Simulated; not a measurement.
# Ni6Bi2Si4, r2SCAN: a self-consistent calculation at fixed positions

Program: an electronic-structure code (development build), plane waves with its own PAW datasets. The cell is a known structure type with other elements put in, at an estimated volume. It was generated, and needn't be a real material.

## Input

Lengths are in Å, energies in eV and positions fractional. Keys for the starting density, mixing and convergence are left out.

```yaml
crystal:
  lattice:
    - [0.0, 3.399076, 0.0]
    - [5.588595, -1.699538, 0.0]
    - [1.908271, 0.0, -9.730152]
  atoms:
    - { symbol: Ni, position: [0.21879, 0.43758, 0.74873] }
    - { symbol: Ni, position: [0.78121, 0.56242, 0.25127] }
    - { symbol: Ni, position: [0.4968, 0.9936, 0.71032] }
    - { symbol: Ni, position: [0.5032, 0.0064, 0.28968] }
    - { symbol: Ni, position: [0.63894, 0.27788, 0.99695] }
    - { symbol: Ni, position: [0.36106, 0.72212, 0.00305] }
    - { symbol: Bi, position: [0.13845, 0.2769, 0.47466] }
    - { symbol: Bi, position: [0.86155, 0.7231, 0.52534] }
    - { symbol: Si, position: [0.155, 0.31, 0.1849] }
    - { symbol: Si, position: [0.845, 0.69, 0.8151] }
    - { symbol: Si, position: [0.0145, 0.029, 0.8881] }
    - { symbol: Si, position: [0.9855, 0.971, 0.1119] }
kpoints:
  mp_grid: { grid: [6, 4, 2], shift: [0.0, 0.0, 0.5] }
magnetization:
  spin_polarized: false
scf:
  occupations: { method: fermi_dirac, width: 0.0613 }
  lower_state_search: "off"
hamiltonian:
  pseudopotentials: { kind: paw }
  xc: r2scan
basis:
  ecutwfc: 500
```

## Result

- Free energy: -62447.6068 eV per cell, -5203.9672 eV per atom (its zero depends on the PAW datasets)
- Energy extrapolated to zero smearing: -62447.5697 eV per cell
- Valence electrons: 154
- k-points at the start of the run: 24
- Spin: not polarised

Electrons near each atom are the smooth valence density's integral over a sphere (radii in Å: Ni 1.38, Bi 1.40, Si 1.40). The spheres may overlap, only waves up to 11 Å⁻¹ are summed, and the values aren't ionic charges.

| Atom | Electrons |
|---|---|
| Ni 1 | 17.60 |
| Ni 2 | 17.60 |
| Ni 3 | 17.58 |
| Ni 4 | 17.58 |
| Ni 5 | 17.61 |
| Ni 6 | 17.61 |
| Bi 7 | 12.93 |
| Bi 8 | 12.93 |
| Si 9 | 3.81 |
| Si 10 | 3.81 |
| Si 11 | 4.01 |
| Si 12 | 4.01 |

Long-wave Fourier components of the smooth valence density, as its integral over the cell times exp(-iG·r), in electrons:

| h k l | d, Å | Re | Im |
|---|---|---|---|
| 0 0 1 | 9.730 | 6.75 | 0.00 |
| 0 1 0 | 5.484 | -3.95 | 0.00 |
| 0 1 1 | 5.227 | -2.13 | 0.00 |
| 0 0 2 | 4.865 | -9.18 | 0.00 |
| 0 1 -1 | 4.427 | -11.4 | 0.00 |
| 0 1 2 | 4.046 | 0.36 | 0.00 |
| 0 1 -2 | 3.335 | -10.7 | 0.00 |
| 1 0 0 | 3.247 | -25.8 | 0.00 |
| 1 -1 0 | 3.247 | -25.8 | 0.00 |
| 0 0 3 | 3.243 | 29.0 | 0.00 |
| 1 0 1 | 3.134 | 4.60 | 0.00 |
| 1 -1 -1 | 3.134 | 4.60 | 0.00 |
| 0 1 3 | 3.062 | 0.97 | 0.00 |
| 1 0 -1 | 3.028 | -42.4 | 0.00 |

This state isn't known to be the ground state.
